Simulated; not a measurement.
# CNH2F, PBE: a self-consistent calculation at fixed positions

Program: an electronic-structure code (development build), plane waves with its own PAW datasets. The system is an isolated atom, molecule or cluster in a periodic box.

## Input

Lengths are in Å, energies in eV and positions fractional. Keys for the starting density, mixing and convergence are left out.

```yaml
crystal:
  lattice:
    - [11.623969, 0.0, 0.0]
    - [0.0, 13.675793, 0.0]
    - [0.0, 0.0, 12.571815]
  atoms:
    - { symbol: C, position: [0.519667503, 0.4855112, 0.50233593] }
    - { symbol: "N", position: [0.476634204, 0.535175408, 0.574998693] }
    - { symbol: H, position: [0.5389055, 0.517943078, 0.425001307] }
    - { symbol: F, position: [0.540343084, 0.390693073, 0.515077342] }
    - { symbol: H, position: [0.459656916, 0.609306927, 0.565088958] }
kpoints:
  mp_grid: { grid: [1, 1, 1], shift: [0.0, 0.0, 0.0] }
magnetization:
  spin_polarized: false
scf:
  occupations: { method: fermi_dirac, width: 0.0498 }
  lower_state_search: "off"
hamiltonian:
  pseudopotentials: { kind: paw }
  xc: pbe
basis:
  ecutwfc: 420
```

## Result

- Free energy: -1474.1268 eV per cell, -294.8254 eV per atom (its zero depends on the PAW datasets)
- Energy extrapolated to zero smearing: -1474.1268 eV per cell
- Valence electrons: 18
- k-points at the start of the run: 1
- Spin: not polarised

Electrons near each atom are the smooth valence density's integral over a sphere (radii in Å: C 1.06, N 1.02, H 0.66, F 0.96). The spheres may overlap, only waves up to 11 Å⁻¹ are summed, and the values aren't ionic charges.

| Atom | Electrons |
|---|---|
| C 1 | 5.29 |
| N 2 | 5.44 |
| H 3 | 0.87 |
| F 4 | 6.84 |
| H 5 | 0.90 |

Long-wave Fourier components of the smooth valence density, as its integral over the cell times exp(-iG·r), in electrons:

| h k l | d, Å | Re | Im |
|---|---|---|---|
| 0 1 0 | 13.676 | -15.7 | -3.07 |
| 0 0 1 | 12.572 | -16.8 | 3.02 |
| 1 0 0 | 11.624 | -17.1 | 1.45 |
| 0 1 1 | 9.255 | 14.4 | 0.47 |
| 0 1 -1 | 9.255 | 14.8 | 5.86 |
| 1 1 0 | 8.857 | 16.4 | 1.81 |
| 1 -1 0 | 8.857 | 13.6 | -3.99 |
| 1 0 1 | 8.535 | 16.3 | -4.39 |
| 1 0 -1 | 8.535 | 15.6 | 1.38 |
| 1 1 1 | 7.240 | -15.4 | 0.94 |
| 1 1 -1 | 7.240 | -15.1 | -4.66 |
| 1 -1 1 | 7.240 | -13.2 | 6.50 |
| 1 -1 -1 | 7.240 | -12.0 | 1.79 |
| 0 2 0 | 6.838 | 10.1 | 4.20 |

This state isn't known to be the ground state.
